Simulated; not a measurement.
# Si4O2N4, a composed functional: a self-consistent calculation at fixed positions

Program: an electronic-structure code (development build), plane waves with its own PAW datasets. The cell is strained, with displaced atoms. It was generated, and needn't be a real material.

## Input

Lengths are in Å, energies in eV and positions fractional. Keys for the starting density, mixing and convergence are left out.

```yaml
crystal:
  lattice:
    - [4.4555, 2.742548, 0.014863]
    - [4.432914, -2.70589, -0.00275]
    - [-0.006581, -0.01553, -4.802121]
  atoms:
    - { symbol: Si, position: [0.31971, 0.02546, 0.716359] }
    - { symbol: Si, position: [0.68365, 0.972542, 0.223766] }
    - { symbol: Si, position: [0.979016, 0.648457, 0.729415] }
    - { symbol: Si, position: [0.024128, 0.340205, 0.202688] }
    - { symbol: O, position: [0.200426, 0.780073, 0.757139] }
    - { symbol: O, position: [0.775979, 0.21333, 0.273352] }
    - { symbol: "N", position: [0.346655, 0.097195, 0.367362] }
    - { symbol: "N", position: [0.660848, 0.898895, 0.865834] }
    - { symbol: "N", position: [0.919139, 0.66482, 0.356673] }
    - { symbol: "N", position: [0.074584, 0.36482, 0.895413] }
kpoints:
  mp_grid: { grid: [4, 4, 4], shift: [0.0, 0.0, 0.5] }
magnetization:
  spin_polarized: false
scf:
  occupations: { method: fermi_dirac, width: 0.0287 }
  lower_state_search: "off"
hamiltonian:
  pseudopotentials: { kind: paw }
  xc: { exchange: slater, correlation: pbe }
basis:
  ecutwfc: 420
```

## Result

- Free energy: -4952.5138 eV per cell, -495.2514 eV per atom (its zero depends on the PAW datasets)
- Energy extrapolated to zero smearing: -4952.5138 eV per cell
- Valence electrons: 48
- k-points at the start of the run: 32
- Spin: not polarised

Electrons near each atom are the smooth valence density's integral over a sphere (radii in Å: Si 1.40, O 0.95, N 1.02). The spheres may overlap, only waves up to 11 Å⁻¹ are summed, and the values aren't ionic charges.

| Atom | Electrons |
|---|---|
| Si 1 | 5.54 |
| Si 2 | 6.66 |
| Si 3 | 6.74 |
| Si 4 | 6.48 |
| O 5 | 5.90 |
| O 6 | 5.90 |
| N 7 | 5.25 |
| N 8 | 5.25 |
| N 9 | 5.34 |
| N 10 | 5.55 |

Long-wave Fourier components of the smooth valence density, as its integral over the cell times exp(-iG·r), in electrons:

| h k l | d, Å | Re | Im |
|---|---|---|---|
| 0 0 1 | 4.802 | 0.43 | -0.71 |
| 1 0 0 | 4.662 | 7.83 | 0.49 |
| 0 1 0 | 4.628 | 5.94 | 0.61 |
| 1 1 0 | 4.444 | -10.1 | 1.68 |
| 1 0 -1 | 3.357 | -7.81 | 0.91 |
| 0 1 1 | 3.339 | -10.9 | -1.14 |
| 1 0 1 | 3.333 | 9.67 | 1.48 |
| 0 1 -1 | 3.326 | 8.57 | -0.47 |
| 1 1 -1 | 3.266 | -1.60 | -0.91 |
| 1 1 1 | 3.257 | -1.02 | -0.18 |
| 1 -1 0 | 2.724 | -9.20 | -0.42 |
| 2 1 0 | 2.612 | -4.37 | 0.64 |
| 1 2 0 | 2.594 | -4.33 | 0.04 |
| 0 0 2 | 2.401 | -9.39 | 12.0 |

This state isn't known to be the ground state.
